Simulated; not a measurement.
# Ba4Ga8, PBE: a self-consistent calculation at fixed positions

Program: an electronic-structure code (development build), plane waves with its own PAW datasets. The cell is a slab in vacuum. It was generated, and needn't be a real material.

## Input

Lengths are in Å, energies in eV and positions fractional. Keys for the starting density, mixing and convergence are left out.

```yaml
crystal:
  lattice:
    - [8.526069, 0.0, 0.0]
    - [0.292455, 4.225092, 0.0]
    - [0.0, 0.0, 21.517429]
  atoms:
    - { symbol: Ba, position: [0.758547, 0.213108, 0.195242] }
    - { symbol: Ba, position: [0.854814, 0.259472, 0.426674] }
    - { symbol: Ba, position: [0.288215, 0.758069, 0.011939] }
    - { symbol: Ba, position: [0.352316, 0.770695, 0.235405] }
    - { symbol: Ga, position: [0.000702, 0.215364, 0.067894] }
    - { symbol: Ga, position: [0.048175, 0.303603, 0.293745] }
    - { symbol: Ga, position: [0.066976, 0.745842, 0.148665] }
    - { symbol: Ga, position: [0.157963, 0.761557, 0.375938] }
    - { symbol: Ga, position: [0.40335, 0.257793, 0.123409] }
    - { symbol: Ga, position: [0.519882, 0.266253, 0.345857] }
    - { symbol: Ga, position: [0.610051, 0.762046, 0.108077] }
    - { symbol: Ga, position: [0.705056, 0.771709, 0.324167] }
kpoints:
  mp_grid: { grid: [2, 4, 1], shift: [0.5, 0.5, 0.0] }
magnetization:
  spin_polarized: false
scf:
  occupations: { method: fermi_dirac }
  lower_state_search: "off"
hamiltonian:
  pseudopotentials: { kind: paw }
  xc: pbe
basis:
  ecutwfc: 420
```

## Result

- Free energy: -54061.1669 eV per cell, -4505.0972 eV per atom (its zero depends on the PAW datasets)
- Energy extrapolated to zero smearing: -54060.9673 eV per cell
- Valence electrons: 144
- k-points at the start of the run: 4
- Spin: not polarised

Electrons near each atom are the smooth valence density's integral over a sphere (radii in Å: Ba 1.40, Ga 1.40). The spheres may overlap, only waves up to 11 Å⁻¹ are summed, and the values aren't ionic charges.

| Atom | Electrons |
|---|---|
| Ba 1 | 7.43 |
| Ba 2 | 7.37 |
| Ba 3 | 7.37 |
| Ba 4 | 7.42 |
| Ga 5 | 11.74 |
| Ga 6 | 11.72 |
| Ga 7 | 11.80 |
| Ga 8 | 11.66 |
| Ga 9 | 11.91 |
| Ga 10 | 11.81 |
| Ga 11 | 11.85 |
| Ga 12 | 11.89 |

Long-wave Fourier components of the smooth valence density, as the integral over the cell of the density times exp(-iG·r), in electrons:

| h k l | d, Å | Re | Im |
|---|---|---|---|
| 0 0 1 | 21.517 | 18.1 | -101 |
| 0 0 2 | 10.759 | -16.6 | -6.98 |
| 1 0 0 | 8.506 | 5.32 | -4.72 |
| 1 0 1 | 7.910 | -2.44 | -12.8 |
| 1 0 -1 | 7.910 | -3.44 | -9.80 |
| 0 0 3 | 7.173 | 16.6 | -34.5 |
| 1 0 2 | 6.672 | -0.84 | -2.43 |
| 1 0 -2 | 6.672 | 9.58 | -8.14 |
| 1 0 3 | 5.483 | 0.09 | -5.11 |
| 1 0 -3 | 5.483 | 1.02 | -0.93 |
| 0 0 4 | 5.379 | -38.6 | -24.9 |
| 1 0 4 | 4.546 | 11.9 | -0.36 |
| 1 0 -4 | 4.546 | 6.14 | -5.72 |
| 0 0 5 | 4.303 | -18.9 | 24.1 |

This state isn't known to be the ground state.
